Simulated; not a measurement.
# Pd2La2Sn4, PBE: a self-consistent calculation at fixed positions

Program: an electronic-structure code (development build), plane waves with its own PAW datasets. The cell is a known structure type with other elements put in, at an estimated volume. It was generated, and needn't be a real material.

## Input

Lengths are in Å, energies in eV and positions fractional. Keys for the starting density, mixing and convergence are left out.

```yaml
crystal:
  lattice:
    - [4.662897, 0.0, 0.0]
    - [2.331448, -5.400451, 0.0]
    - [0.0, 0.0, -7.504228]
  atoms:
    - { symbol: Pd, position: [0.70764, 0.58472, 0.75] }
    - { symbol: Pd, position: [0.29236, 0.41528, 0.25] }
    - { symbol: La, position: [0.42454, 0.15092, 0.75] }
    - { symbol: La, position: [0.57546, 0.84908, 0.25] }
    - { symbol: Sn, position: [0.13949, 0.72102, 0.94872] }
    - { symbol: Sn, position: [0.86051, 0.27898, 0.44872] }
    - { symbol: Sn, position: [0.86051, 0.27898, 0.05128] }
    - { symbol: Sn, position: [0.13949, 0.72102, 0.55128] }
kpoints:
  mp_grid: { grid: [4, 4, 3], shift: [0.0, 0.0, 0.5] }
magnetization:
  spin_polarized: false
scf:
  occupations: { method: fermi_dirac, width: 0.0205 }
  lower_state_search: "off"
hamiltonian:
  pseudopotentials: { kind: paw }
  xc: pbe
basis:
  ecutwfc: 420
```

## Result

- Free energy: -50548.4205 eV per cell, -6318.5526 eV per atom (its zero depends on the PAW datasets)
- Energy extrapolated to zero smearing: -50548.4159 eV per cell
- Valence electrons: 114
- k-points at the start of the run: 14
- Spin: not polarised

Electrons near each atom are the smooth valence density's integral over a sphere (radii in Å: Pd 1.40, La 1.40, Sn 1.40). The spheres may overlap, only waves up to 11 Å⁻¹ are summed, and the values aren't ionic charges.

| Atom | Electrons |
|---|---|
| Pd 1 | 17.35 |
| Pd 2 | 17.35 |
| La 3 | 8.23 |
| La 4 | 8.23 |
| Sn 5 | 12.33 |
| Sn 6 | 12.33 |
| Sn 7 | 12.33 |
| Sn 8 | 12.33 |

Long-wave Fourier components of the smooth valence density, as its integral over the cell times exp(-iG·r), in electrons:

| h k l | d, Å | Re | Im |
|---|---|---|---|
| 0 1 0 | 5.401 | -26.2 | 0.00 |
| 0 1 1 | 4.383 | -17.3 | 0.00 |
| 0 1 -1 | 4.383 | 17.3 | 0.00 |
| 1 0 0 | 4.281 | 7.76 | 0.00 |
| 1 1 0 | 4.281 | 7.76 | 0.00 |
| 0 0 2 | 3.752 | -7.16 | 0.00 |
| 1 0 1 | 3.719 | -11.8 | 0.00 |
| 1 0 -1 | 3.719 | 11.8 | 0.00 |
| 1 1 1 | 3.719 | 11.8 | 0.00 |
| 1 1 -1 | 3.719 | -11.8 | 0.00 |
| 0 1 2 | 3.081 | 10.9 | 0.00 |
| 0 1 -2 | 3.081 | 10.9 | 0.00 |
| 1 2 0 | 2.850 | -12.2 | 0.00 |
| 1 -1 0 | 2.850 | -12.2 | 0.00 |

This state isn't known to be the ground state.
